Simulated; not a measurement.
# Ru2Sr2H6O6Pb2Ho, PBE: a self-consistent calculation at fixed positions

Program: an electronic-structure code (development build), plane waves with its own PAW datasets. The cell is a stack of two films. It was generated, and needn't be a real material.

## Input

Lengths are in Å, energies in eV and positions fractional. Keys for the starting density, mixing and convergence are left out.

```yaml
crystal:
  lattice:
    - [5.574204, -0.059597, -0.075519]
    - [2.838715, -4.781121, -0.051292]
    - [-0.131349, 0.027178, 9.764684]
  atoms:
    - { symbol: Ru, position: [0.736934, 0.136718, 0.221856] }
    - { symbol: Sr, position: [0.139077, 0.461168, 0.324124] }
    - { symbol: Sr, position: [0.423318, 0.814377, 0.091159] }
    - { symbol: H, position: [0.069743, 0.97727, 0.321032] }
    - { symbol: H, position: [0.606499, 0.44856, 0.30342] }
    - { symbol: H, position: [0.48726, 0.31331, 0.131401] }
    - { symbol: H, position: [0.910676, 0.837336, 0.11763] }
    - { symbol: H, position: [0.943046, 0.277159, 0.10766] }
    - { symbol: H, position: [0.622699, 0.006086, 0.314493] }
    - { symbol: O, position: [0.651232, 0.047651, 0.650433] }
    - { symbol: O, position: [0.81896, 0.769398, 0.883582] }
    - { symbol: O, position: [0.347289, 0.723761, 0.861631] }
    - { symbol: O, position: [0.144815, 0.069979, 0.633193] }
    - { symbol: O, position: [0.355344, 0.187747, 0.877006] }
    - { symbol: O, position: [0.638117, 0.614869, 0.627162] }
    - { symbol: Ru, position: [0.496931, 0.904135, 0.750565] }
    - { symbol: Pb, position: [0.84527, 0.201606, 0.864634] }
    - { symbol: Pb, position: [0.15408, 0.582404, 0.62565] }
    - { symbol: Ho, position: [0.839723, 0.236594, 0.490967] }
kpoints:
  mp_grid: { grid: [4, 4, 2], shift: [0.5, 0.0, 0.0] }
magnetization:
  spin_polarized: false
scf:
  occupations: { method: fermi_dirac }
  lower_state_search: "off"
hamiltonian:
  pseudopotentials: { kind: paw }
  xc: pbe
basis:
  ecutwfc: 420
```

## Result

- Free energy: -57473.6603 eV per cell, -3024.9295 eV per atom (its zero depends on the PAW datasets)
- Energy extrapolated to zero smearing: -57473.2576 eV per cell
- Valence electrons: 143
- k-points at the start of the run: 16
- Spin: not polarised

Electrons near each atom are the smooth valence density's integral over a sphere (radii in Å: Ru 1.40, Sr 1.40, H 0.66, O 0.95, Pb 1.40, Ho 1.40). The spheres may overlap, only waves up to 11 Å⁻¹ are summed, and the values aren't ionic charges.

| Atom | Electrons |
|---|---|
| Ru 1 | 15.82 |
| Sr 2 | 8.10 |
| Sr 3 | 8.04 |
| H 4 | 0.68 |
| H 5 | 0.72 |
| H 6 | 0.80 |
| H 7 | 0.65 |
| H 8 | 0.61 |
| H 9 | 0.78 |
| O 10 | 5.74 |
| O 11 | 5.52 |
| O 12 | 5.61 |
| O 13 | 5.71 |
| O 14 | 5.61 |
| O 15 | 5.71 |
| Ru 16 | 16.67 |
| Pb 17 | 11.79 |
| Pb 18 | 11.82 |
| Ho 19 | 19.35 |

Long-wave Fourier components of the smooth valence density, as its integral over the cell times exp(-iG·r), in electrons:

| h k l | d, Å | Re | Im |
|---|---|---|---|
| 0 0 1 | 9.762 | -12.1 | 26.1 |
| 0 0 2 | 4.881 | -14.9 | -3.78 |
| 1 1 0 | 4.852 | 14.2 | -4.03 |
| 1 0 0 | 4.762 | -1.72 | 20.7 |
| 0 1 0 | 4.750 | 19.1 | -15.6 |
| 1 1 -1 | 4.391 | -21.1 | 12.5 |
| 1 0 -1 | 4.315 | -23.6 | 3.93 |
| 1 1 1 | 4.300 | 6.25 | -13.4 |
| 0 1 -1 | 4.280 | 26.4 | 6.73 |
| 0 1 1 | 4.263 | -5.58 | 21.2 |
| 1 0 1 | 4.246 | -7.99 | -14.7 |
| 1 1 -2 | 3.487 | 14.1 | -12.4 |
| 1 0 -2 | 3.444 | 19.9 | -3.87 |
| 0 1 -2 | 3.413 | -22.7 | -7.34 |

This state isn't known to be the ground state.
